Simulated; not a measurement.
# Tm2As2, PBE +U: a self-consistent calculation at fixed positions

Program: an electronic-structure code (development build), plane waves with its own PAW datasets. The cell is a known structure type with other elements put in, at an estimated volume. It was generated, and needn't be a real material.

## Input

Lengths are in Å, energies in eV and positions fractional. Keys for the starting density, mixing and convergence are left out.

```yaml
crystal:
  lattice:
    - [5.83284775, 2.91642387, 2.91642387]
    - [2.91642387, 5.83284775, 2.91642387]
    - [2.91642387, 2.91642387, 5.83284775]
  atoms:
    - { symbol: Tm, position: [0.0, 0.0, 0.0], spin: 2.0 }
    - { symbol: Tm, position: [0.5, 0.5, 0.5], spin: 2.0 }
    - { symbol: As, position: [0.25, 0.25, 0.25] }
    - { symbol: As, position: [0.75, 0.75, 0.75] }
kpoints:
  mp_grid: { grid: [5, 5, 5], shift: [0.0, 0.0, 0.0] }
magnetization:
  spin_polarized: true
scf:
  occupations: { method: fermi_dirac }
hamiltonian:
  pseudopotentials: { kind: paw }
  xc: pbe
  hubbard:
    projectors: all-electron-ortho-atomic
    sites: [{ species: Tm, l: f, u_eff: 6.07 }]
basis:
  ecutwfc: 420
```

## Result

- Free energy: -35538.8219 eV per cell, -8884.7055 eV per atom (its zero depends on the PAW datasets)
- Energy extrapolated to zero smearing: -35538.7788 eV per cell
- Valence electrons: 76
- k-points at the start of the run: 63 (the crystal's symmetry wasn't imposed)
- Spin: collinear
- Total spin moment of the cell: about 3.8 μB

Electrons near each atom are the smooth valence density's integral over a sphere (radii in Å: Tm 1.40, As 1.40). The spheres may overlap, only waves up to 11 Å⁻¹ are summed, and the values aren't ionic charges. The spin moments are the program's own, from other spheres that don't overlap.

| Atom | Electrons | Spin moment, μB |
|---|---|---|
| Tm 1 | 20.71 | 1.87 |
| Tm 2 | 20.71 | 1.87 |
| As 3 | 14.27 | -0.01 |
| As 4 | 14.27 | -0.01 |

Long-wave Fourier components of the smooth valence density, as its integral over the cell times exp(-iG·r), in electrons:

| h k l | d, Å | Re | Im |
|---|---|---|---|
| 0 1 1 | 3.368 | 11.4 | 0.00 |
| 1 0 1 | 3.368 | 11.4 | 0.00 |
| 1 1 0 | 3.368 | 11.4 | 0.00 |
| 2 2 2 | 3.368 | 11.4 | 0.00 |
| 1 1 2 | 2.916 | 50.4 | 0.00 |
| 2 1 1 | 2.916 | 50.4 | 0.00 |
| 1 2 1 | 2.916 | 50.4 | 0.00 |
| 1 0 -1 | 2.062 | 38.3 | 0.00 |
| 1 -1 0 | 2.062 | 38.3 | 0.00 |
| 0 1 -1 | 2.062 | 38.3 | 0.00 |
| 3 2 3 | 2.062 | 38.3 | 0.00 |
| 2 3 3 | 2.062 | 38.3 | 0.00 |
| 3 3 2 | 2.062 | 38.3 | 0.00 |
| 0 0 2 | 1.759 | 7.74 | 0.00 |

This state isn't known to be the ground state. An open f shell has many self-consistent states, and a run often ends in a higher one.
